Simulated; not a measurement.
# Li2AgAl, r2SCAN: a self-consistent calculation at fixed positions

Program: an electronic-structure code (development build), plane waves with its own PAW datasets. The cell matches entry 1509206 of the Crystallography Open Database, at 1.015 times its volume per atom.

## Input

Lengths are in Å, energies in eV and positions fractional. Keys for the starting density, mixing and convergence are left out.

```yaml
crystal:
  lattice:
    - [0.0, 3.191026, 3.191026]
    - [3.191026, 0.0, 3.191026]
    - [3.191026, 3.191026, 0.0]
  atoms:
    - { symbol: Li, position: [0.5, 0.5, 0.5] }
    - { symbol: Ag, position: [0.75, 0.75, 0.75] }
    - { symbol: Al, position: [0.0, 0.0, 0.0] }
    - { symbol: Li, position: [0.25, 0.25, 0.25] }
kpoints:
  mp_grid: { grid: [5, 5, 5], shift: [0.0, 0.0, 0.0] }
magnetization:
  spin_polarized: false
scf:
  occupations: { method: fermi_dirac }
  lower_state_search: "off"
hamiltonian:
  pseudopotentials: { kind: paw }
  xc: r2scan
basis:
  ecutwfc: 500
```

## Result

- Free energy: -8555.5100 eV per cell, -2138.8775 eV per atom (its zero depends on the PAW datasets)
- Energy extrapolated to zero smearing: -8555.4820 eV per cell
- Valence electrons: 28
- k-points at the start of the run: 10
- Spin: not polarised

Electrons near each atom are the smooth valence density's integral over a sphere (radii in Å: Li 1.40, Ag 1.40, Al 1.40). The spheres may overlap, only waves up to 11 Å⁻¹ are summed, and the values aren't ionic charges.

| Atom | Electrons |
|---|---|
| Li 1 | 2.74 |
| Ag 2 | 18.15 |
| Al 3 | 1.94 |
| Li 4 | 2.73 |

Long-wave Fourier components of the smooth valence density, as the integral over the cell of the density times exp(-iG·r), in electrons:

| h k l | d, Å | Re | Im |
|---|---|---|---|
| 0 1 0 | 3.685 | -1.12 | 12.3 |
| 1 0 0 | 3.685 | -1.12 | 12.3 |
| 0 0 1 | 3.685 | -1.12 | 12.3 |
| 1 1 1 | 3.685 | -1.12 | -12.3 |
| 1 1 0 | 3.191 | -12.6 | 0.00 |
| 0 1 1 | 3.191 | -12.6 | 0.00 |
| 1 0 1 | 3.191 | -12.6 | 0.00 |
| 1 -1 0 | 2.256 | 12.7 | 0.00 |
| 0 1 -1 | 2.256 | 12.7 | 0.00 |
| 1 0 -1 | 2.256 | 12.7 | 0.00 |
| 1 2 1 | 2.256 | 12.7 | 0.00 |
| 2 1 1 | 2.256 | 12.7 | 0.00 |
| 1 1 2 | 2.256 | 12.7 | 0.00 |
| 0 2 1 | 1.924 | -1.61 | -6.39 |

This state isn't known to be the ground state.
